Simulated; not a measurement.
# N8Be4Si4, r2SCAN: a self-consistent calculation at fixed positions

Program: an electronic-structure code (development build), plane waves with its own PAW datasets. The cell is a slab in vacuum. It was generated, and needn't be a real material.

## Input

Lengths are in Å, energies in eV and positions fractional. Keys for the starting density, mixing and convergence are left out.

```yaml
crystal:
  lattice:
    - [4.573388, 0.0, 0.0]
    - [-0.01837, 4.839936, 0.0]
    - [0.0, 0.0, 17.948417]
  atoms:
    - { symbol: "N", position: [0.356798, 0.093829, 0.032034] }
    - { symbol: "N", position: [0.877437, 0.904056, 0.272491] }
    - { symbol: "N", position: [0.866668, 0.417545, 0.210743] }
    - { symbol: "N", position: [0.335017, 0.581582, 0.122758] }
    - { symbol: Be, position: [0.966923, 0.111034, 0.19512] }
    - { symbol: Be, position: [0.481453, 0.911078, 0.117588] }
    - { symbol: Be, position: [0.476834, 0.424756, 0.040103] }
    - { symbol: Be, position: [0.979405, 0.607701, 0.267876] }
    - { symbol: "N", position: [0.379814, 0.05835, 0.200344] }
    - { symbol: "N", position: [0.934011, 0.923372, 0.121145] }
    - { symbol: "N", position: [0.867246, 0.421022, 0.034146] }
    - { symbol: "N", position: [0.362178, 0.630683, 0.268687] }
    - { symbol: Si, position: [0.008489, 0.063162, 0.042227] }
    - { symbol: Si, position: [0.506247, 0.888457, 0.273207] }
    - { symbol: Si, position: [0.480195, 0.428283, 0.194856] }
    - { symbol: Si, position: [0.004222, 0.564944, 0.106779] }
kpoints:
  mp_grid: { grid: [4, 4, 1], shift: [0.5, 0.0, 0.0] }
magnetization:
  spin_polarized: false
scf:
  occupations: { method: methfessel_paxton, width: 0.2443 }
  lower_state_search: "off"
hamiltonian:
  pseudopotentials: { kind: paw }
  xc: r2scan
basis:
  ecutwfc: 500
```

## Result

- Free energy: -6014.2743 eV per cell, -375.8921 eV per atom (its zero depends on the PAW datasets)
- Energy extrapolated to zero smearing: -6014.2803 eV per cell
- Valence electrons: 64
- k-points at the start of the run: 8
- Spin: not polarised

Electrons near each atom are the smooth valence density's integral over a sphere (radii in Å: N 1.02, Be 1.31, Si 1.40). The spheres may overlap, only waves up to 11 Å⁻¹ are summed, and the values aren't ionic charges.

| Atom | Electrons |
|---|---|
| N 1 | 5.13 |
| N 2 | 5.18 |
| N 3 | 5.32 |
| N 4 | 5.61 |
| Be 5 | 3.95 |
| Be 6 | 2.97 |
| Be 7 | 2.74 |
| Be 8 | 4.34 |
| N 9 | 5.31 |
| N 10 | 5.37 |
| N 11 | 5.21 |
| N 12 | 5.55 |
| Si 13 | 5.48 |
| Si 14 | 6.54 |
| Si 15 | 5.70 |
| Si 16 | 6.22 |

Long-wave Fourier components of the smooth valence density, as its integral over the cell times exp(-iG·r), in electrons:

| h k l | d, Å | Re | Im |
|---|---|---|---|
| 0 0 1 | 17.948 | 29.4 | -44.6 |
| 0 0 2 | 8.974 | -12.0 | -25.6 |
| 0 0 3 | 5.983 | -3.07 | 2.07 |
| 0 1 0 | 4.840 | 0.54 | 2.21 |
| 0 1 1 | 4.673 | 4.97 | -4.55 |
| 0 1 -1 | 4.673 | -5.53 | -4.10 |
| 1 0 0 | 4.573 | 2.14 | -2.50 |
| 0 0 4 | 4.487 | 10.7 | -5.94 |
| 1 0 1 | 4.432 | 1.35 | -2.72 |
| 1 0 -1 | 4.432 | 4.02 | -1.88 |
| 0 1 2 | 4.260 | -1.87 | -6.78 |
| 0 1 -2 | 4.260 | 1.79 | -8.92 |
| 1 0 2 | 4.075 | -0.06 | -3.05 |
| 1 0 -2 | 4.075 | 5.18 | 1.39 |

This state isn't known to be the ground state.
